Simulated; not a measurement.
# PbNiF6, PBE +U: a self-consistent calculation at fixed positions

Program: an electronic-structure code (development build), plane waves with its own PAW datasets. The cell matches entry 1527520 of the Crystallography Open Database, at 0.970 times its volume per atom.

## Input

Lengths are in Å, energies in eV and positions fractional. Keys for the starting density, mixing and convergence are left out.

```yaml
crystal:
  lattice:
    - [2.578689, 4.466418, 0.0]
    - [-2.578689, 4.466418, 0.0]
    - [0.0, -2.977609, 4.619536]
  atoms:
    - { symbol: Pb, position: [0.5, 0.5, 0.5] }
    - { symbol: Ni, position: [0.0, 0.0, 0.0], spin: 2.0 }
    - { symbol: F, position: [0.239, 0.619, 0.76] }
    - { symbol: F, position: [0.902, 0.239, 0.76] }
    - { symbol: F, position: [0.619, 0.902, 0.76] }
    - { symbol: F, position: [0.761, 0.381, 0.24] }
    - { symbol: F, position: [0.098, 0.761, 0.24] }
    - { symbol: F, position: [0.381, 0.098, 0.24] }
kpoints:
  mp_grid: { grid: [4, 4, 4], shift: [0.0, 0.0, 0.5] }
magnetization:
  spin_polarized: true
scf:
  occupations: { method: fermi_dirac }
hamiltonian:
  pseudopotentials: { kind: paw }
  xc: pbe
  hubbard:
    sites: [{ species: Ni, l: d, u_eff: 3.43 }]
    projectors: all-electron-ortho-atomic
basis:
  ecutwfc: 420
```

## Result

- Free energy: -22593.5771 eV per cell, -2824.1971 eV per atom (its zero depends on the PAW datasets)
- Energy extrapolated to zero smearing: -22593.5771 eV per cell
- Valence electrons: 74
- k-points at the start of the run: 32 (the crystal's symmetry wasn't imposed)
- Spin: collinear
- Total spin moment of the cell: about 2.0 μB

Electrons near each atom are the smooth valence density's integral over a sphere (radii in Å: Pb 1.40, Ni 1.38, F 0.96). The spheres may overlap, only waves up to 11 Å⁻¹ are summed, and the values aren't ionic charges. The spin moments are the program's own, from other spheres that don't overlap.

| Atom | Electrons | Spin moment, μB |
|---|---|---|
| Pb 1 | 12.14 | 0.01 |
| Ni 2 | 17.95 | 1.68 |
| F 3 | 6.71 | 0.04 |
| F 4 | 6.71 | 0.04 |
| F 5 | 6.71 | 0.04 |
| F 6 | 6.71 | 0.04 |
| F 7 | 6.71 | 0.04 |
| F 8 | 6.71 | 0.04 |

Eigenvalues of the Hubbard occupation matrices (spin up; spin down):

- Ni 2 3d: 0.98 0.98 1.00 1.00 1.00; 0.13 0.13 0.99 0.99 1.00

Long-wave Fourier components of the smooth valence density, as its integral over the cell times exp(-iG·r), in electrons:

| h k l | d, Å | Re | Im |
|---|---|---|---|
| 0 0 1 | 4.620 | 7.81 | 0.00 |
| 0 1 0 | 4.251 | 7.44 | 0.00 |
| 1 0 0 | 4.251 | 7.44 | 0.00 |
| 1 1 -1 | 4.251 | 7.44 | 0.00 |
| 1 1 0 | 3.754 | 26.6 | 0.00 |
| 0 1 -1 | 3.754 | 26.6 | 0.00 |
| 1 0 -1 | 3.754 | 26.6 | 0.00 |
| 0 1 1 | 2.738 | 16.9 | 0.00 |
| 1 0 1 | 2.738 | 16.9 | 0.00 |
| 1 1 -2 | 2.738 | 16.9 | 0.00 |
| 1 -1 0 | 2.579 | 4.27 | 0.00 |
| 1 2 -1 | 2.579 | 4.27 | 0.00 |
| 2 1 -1 | 2.579 | 4.27 | 0.00 |
| 1 1 1 | 2.355 | 5.03 | 0.00 |

This state isn't known to be the ground state.
